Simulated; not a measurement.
# Sb2Sc2Na2, a composed functional: a self-consistent calculation at fixed positions

Program: an electronic-structure code (development build), plane waves with its own PAW datasets. The cell is a known structure type with other elements put in, at an estimated volume. It was generated, and needn't be a real material.

## Input

Lengths are in Å, energies in eV and positions fractional. Keys for the starting density, mixing and convergence are left out.

```yaml
crystal:
  lattice:
    - [4.461915, 0.0, 0.0]
    - [-2.230958, 3.864133, 0.0]
    - [0.0, 0.0, 10.035002]
  atoms:
    - { symbol: Sb, position: [0.3333, 0.6667, 0.25] }
    - { symbol: Sb, position: [0.6666, 0.3333, 0.75] }
    - { symbol: Sc, position: [0.3333, 0.6667, 0.75] }
    - { symbol: Sc, position: [0.6666, 0.3333, 0.25] }
    - { symbol: Na, position: [0.0, 0.0, 0.0] }
    - { symbol: Na, position: [0.0, 0.0, 0.5] }
kpoints:
  mp_grid: { grid: [3, 3, 1], shift: [0, 0, 0] }
magnetization:
  spin_polarized: false
scf:
  occupations: { method: fermi_dirac }
hamiltonian:
  pseudopotentials: { kind: paw }
  xc:
    exchange: pbe
    correlation: pbe
    exx: { coeff: 0.444, omega: 0.19 }
basis:
  ecutwfc: 420
```

## Result

The hybrid ran on the mesh above. Its free energy and density were then corrected to a 5×5×2 mesh, by adding the change that a PBE run showed between the two meshes.

- Free energy: -20230.3998 eV per cell, -3371.7333 eV per atom (its zero depends on the PAW datasets)
- Valence electrons: 70
- k-points at the start of the run: 4
- Spin: not polarised

Electrons near each atom are the smooth valence density's integral over a sphere (radii in Å: Sb 1.40, Sc 1.40, Na 1.40). The spheres may overlap, only waves up to 11 Å⁻¹ are summed, and the values aren't ionic charges.

| Atom | Electrons |
|---|---|
| Sb 1 | 13.51 |
| Sb 2 | 13.51 |
| Sc 3 | 9.63 |
| Sc 4 | 9.63 |
| Na 5 | 8.22 |
| Na 6 | 8.22 |

Long-wave Fourier components of the smooth valence density, as its integral over the cell times exp(-iG·r), in electrons:

| h k l | d, Å | Re | Im |
|---|---|---|---|
| 0 0 2 | 5.018 | -26.0 | 0.00 |
| 0 1 0 | 3.864 | -3.68 | 0.00 |
| 1 0 0 | 3.864 | -3.69 | -0.01 |
| 1 -1 0 | 3.864 | -3.69 | -0.01 |
| 0 1 1 | 3.606 | 5.55 | 0.00 |
| 0 1 -1 | 3.606 | -5.55 | 0.00 |
| 1 0 1 | 3.606 | -5.55 | 0.00 |
| 1 0 -1 | 3.606 | 5.55 | 0.00 |
| 1 -1 1 | 3.606 | 5.55 | 0.00 |
| 1 -1 -1 | 3.606 | -5.55 | 0.00 |
| 0 1 2 | 3.062 | 28.8 | 0.00 |
| 0 1 -2 | 3.062 | 28.8 | 0.00 |
| 1 0 2 | 3.062 | 28.8 | 0.00 |
| 1 0 -2 | 3.062 | 28.8 | 0.00 |

This state isn't known to be the ground state.
